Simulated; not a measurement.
# MgAlF5, PBE: a self-consistent calculation at fixed positions

Program: an electronic-structure code (development build), plane waves with its own PAW datasets. The cell matches entry 9017774 of the Crystallography Open Database, at 0.976 times its volume per atom.

## Input

Lengths are in Å, energies in eV and positions fractional. Keys for the starting density, mixing and convergence are left out.

```yaml
crystal:
  lattice:
    - [0.0, 0.0, 3.514279]
    - [3.604542, -3.036683, 1.75714]
    - [3.604542, 3.036683, -1.75714]
  atoms:
    - { symbol: Mg, position: [0.0, 0.0, 0.0] }
    - { symbol: Al, position: [0.0, 0.5, 0.5] }
    - { symbol: F, position: [0.0, 0.74, 0.74] }
    - { symbol: F, position: [0.0, 0.26, 0.26] }
    - { symbol: F, position: [0.5, 0.5, 0.5] }
    - { symbol: F, position: [0.71, 0.79, 0.21] }
    - { symbol: F, position: [0.29, 0.21, 0.79] }
kpoints:
  mp_grid: { grid: [6, 4, 4], shift: [0.5, 0.0, 0.0] }
magnetization:
  spin_polarized: false
scf:
  occupations: { method: fermi_dirac, width: 0.095 }
  lower_state_search: "off"
hamiltonian:
  pseudopotentials: { kind: paw }
  xc: pbe
basis:
  ecutwfc: 420
```

## Result

- Free energy: -6513.4153 eV per cell, -930.4879 eV per atom (its zero depends on the PAW datasets)
- Energy extrapolated to zero smearing: -6513.4153 eV per cell
- Valence electrons: 48
- k-points at the start of the run: 30
- Spin: not polarised

Electrons near each atom are the smooth valence density's integral over a sphere (radii in Å: Mg 1.40, Al 1.40, F 0.96). The spheres may overlap, only waves up to 11 Å⁻¹ are summed, and the values aren't ionic charges.

| Atom | Electrons |
|---|---|
| Mg 1 | 9.61 |
| Al 2 | 5.77 |
| F 3 | 6.84 |
| F 4 | 6.84 |
| F 5 | 6.87 |
| F 6 | 6.81 |
| F 7 | 6.81 |

Long-wave Fourier components of the smooth valence density, as its integral over the cell times exp(-iG·r), in electrons:

| h k l | d, Å | Re | Im |
|---|---|---|---|
| 0 1 0 | 4.645 | 2.90 | 0.00 |
| 0 0 1 | 4.645 | 2.90 | 0.00 |
| 0 1 1 | 3.604 | 14.2 | 0.00 |
| 1 1 0 | 3.159 | 0.27 | 0.00 |
| 1 0 -1 | 3.159 | 0.27 | 0.00 |
| 1 0 0 | 3.042 | 10.3 | 0.00 |
| 1 1 -1 | 3.042 | 10.3 | 0.00 |
| 0 1 -1 | 3.037 | 14.5 | 0.00 |
| 1 0 -2 | 2.325 | -9.85 | 0.00 |
| 1 1 1 | 2.325 | -9.85 | 0.00 |
| 1 2 0 | 2.325 | -9.85 | 0.00 |
| 1 -1 -1 | 2.325 | -9.85 | 0.00 |
| 0 2 0 | 2.322 | -6.36 | 0.00 |
| 0 0 2 | 2.322 | -6.36 | 0.00 |

This state isn't known to be the ground state.
